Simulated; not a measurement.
# Sr2SbMnCd6, r2SCAN: a self-consistent calculation at fixed positions

Program: an electronic-structure code (development build), plane waves with its own PAW datasets. The cell is a known structure type with other elements put in, then strained and with its atoms displaced. It was generated, and needn't be a real material.

## Input

Lengths are in Å, energies in eV and positions fractional. Keys for the starting density, mixing and convergence are left out.

```yaml
crystal:
  lattice:
    - [-0.015279, 6.5862, 0.072952]
    - [6.673157, -0.015279, 0.112261]
    - [3.247283, 3.232397, -4.756894]
  atoms:
    - { symbol: Sr, position: [0.256791, 0.767178, 0.475783] }
    - { symbol: Sr, position: [0.758314, 0.259876, 0.486491] }
    - { symbol: Sb, position: [3.9e-05, 0.994729, 0.006912] }
    - { symbol: Mn, position: [0.496346, 0.494613, 0.000813] }
    - { symbol: Cd, position: [0.771979, 0.757387, 0.477453] }
    - { symbol: Cd, position: [0.234377, 0.232944, 0.538805] }
    - { symbol: Cd, position: [0.268895, 0.264692, 0.954486] }
    - { symbol: Cd, position: [0.261762, 0.771546, 0.966747] }
    - { symbol: Cd, position: [0.782728, 0.77513, 0.958681] }
    - { symbol: Cd, position: [0.77905, 0.258452, 0.968601] }
kpoints:
  mp_grid: { grid: [3, 3, 4], shift: [0.5, 0.0, 0.0] }
magnetization:
  spin_polarized: false
scf:
  occupations: { method: fermi_dirac }
  lower_state_search: "off"
hamiltonian:
  pseudopotentials: { kind: paw }
  xc: r2scan
basis:
  ecutwfc: 500
```

## Result

- Free energy: -67111.8472 eV per cell, -6711.1847 eV per atom (its zero depends on the PAW datasets)
- Energy extrapolated to zero smearing: -67111.7323 eV per cell
- Valence electrons: 170
- k-points at the start of the run: 19
- Spin: not polarised

Electrons near each atom are the smooth valence density's integral over a sphere (radii in Å: Sr 1.40, Sb 1.40, Mn 1.40, Cd 1.40). The spheres may overlap, only waves up to 11 Å⁻¹ are summed, and the values aren't ionic charges.

| Atom | Electrons |
|---|---|
| Sr 1 | 8.09 |
| Sr 2 | 8.09 |
| Sb 3 | 14.63 |
| Mn 4 | 14.85 |
| Cd 5 | 19.17 |
| Cd 6 | 19.19 |
| Cd 7 | 19.24 |
| Cd 8 | 19.22 |
| Cd 9 | 19.21 |
| Cd 10 | 19.20 |

Long-wave Fourier components of the smooth valence density, as its integral over the cell times exp(-iG·r), in electrons:

| h k l | d, Å | Re | Im |
|---|---|---|---|
| 0 1 0 | 5.584 | 4.61 | -0.29 |
| 1 0 0 | 5.504 | 6.57 | -0.92 |
| 0 1 1 | 5.410 | 5.98 | -0.21 |
| 1 0 1 | 5.392 | 5.03 | -0.61 |
| 0 0 1 | 4.846 | 43.4 | 15.3 |
| 1 -1 0 | 4.698 | 44.4 | -2.85 |
| 1 1 1 | 4.674 | 44.4 | -0.78 |
| 1 1 0 | 3.433 | 3.54 | 1.10 |
| 1 -1 1 | 3.387 | 2.48 | 5.51 |
| 1 -1 -1 | 3.360 | 2.66 | -2.86 |
| 0 2 1 | 3.335 | 2.39 | -0.41 |
| 1 1 2 | 3.300 | 3.38 | 1.59 |
| 2 0 1 | 3.292 | 2.42 | 0.66 |
| 0 1 -1 | 2.947 | -7.32 | -0.77 |

This state isn't known to be the ground state.
